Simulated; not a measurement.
# CaAuBi, PBE: a self-consistent calculation at fixed positions

Program: an electronic-structure code (development build), plane waves with its own PAW datasets. The cell matches entry 1510599 of the Crystallography Open Database, at 1.013 times its volume per atom.

## Input

Lengths are in Å, energies in eV and positions fractional. Keys for the starting density, mixing and convergence are left out.

```yaml
crystal:
  lattice:
    - [0.0, 3.440166, 3.440166]
    - [3.440166, 0.0, 3.440166]
    - [3.440166, 3.440166, 0.0]
  atoms:
    - { symbol: Ca, position: [0.0, 0.0, 0.0] }
    - { symbol: Au, position: [0.25, 0.25, 0.25] }
    - { symbol: Bi, position: [0.5, 0.5, 0.5] }
kpoints:
  mp_grid: { grid: [5, 5, 5], shift: [0.0, 0.0, 0.0] }
magnetization:
  spin_polarized: false
scf:
  occupations: { method: fermi_dirac }
  lower_state_search: "off"
hamiltonian:
  pseudopotentials: { kind: paw }
  xc: pbe
basis:
  ecutwfc: 420
```

## Result

- Free energy: -27364.8893 eV per cell, -9121.6298 eV per atom (its zero depends on the PAW datasets)
- Energy extrapolated to zero smearing: -27364.8765 eV per cell
- Valence electrons: 44
- k-points at the start of the run: 10
- Spin: not polarised

Electrons near each atom are the smooth valence density's integral over a sphere (radii in Å: Ca 1.40, Au 1.40, Bi 1.40). The spheres may overlap, only waves up to 11 Å⁻¹ are summed, and the values aren't ionic charges.

| Atom | Electrons |
|---|---|
| Ca 1 | 8.49 |
| Au 2 | 17.91 |
| Bi 3 | 12.90 |

Long-wave Fourier components of the smooth valence density, as the integral over the cell of the density times exp(-iG·r), in electrons:

| h k l | d, Å | Re | Im |
|---|---|---|---|
| 0 0 1 | 3.972 | -3.31 | -14.3 |
| 0 1 0 | 3.972 | -3.31 | -14.3 |
| 1 0 0 | 3.972 | -3.31 | -14.3 |
| 1 1 1 | 3.972 | -3.31 | 14.3 |
| 0 1 1 | 3.440 | 2.20 | 0.00 |
| 1 0 1 | 3.440 | 2.20 | 0.00 |
| 1 1 0 | 3.440 | 2.20 | 0.00 |
| 1 2 1 | 2.433 | 20.0 | 0.00 |
| 2 1 1 | 2.433 | 20.0 | 0.00 |
| 0 1 -1 | 2.433 | 20.0 | 0.00 |
| 1 0 -1 | 2.433 | 20.0 | 0.00 |
| 1 1 2 | 2.433 | 20.0 | 0.00 |
| 1 -1 0 | 2.433 | 20.0 | 0.00 |
| 0 1 2 | 2.075 | -0.85 | 7.39 |

This state isn't known to be the ground state.
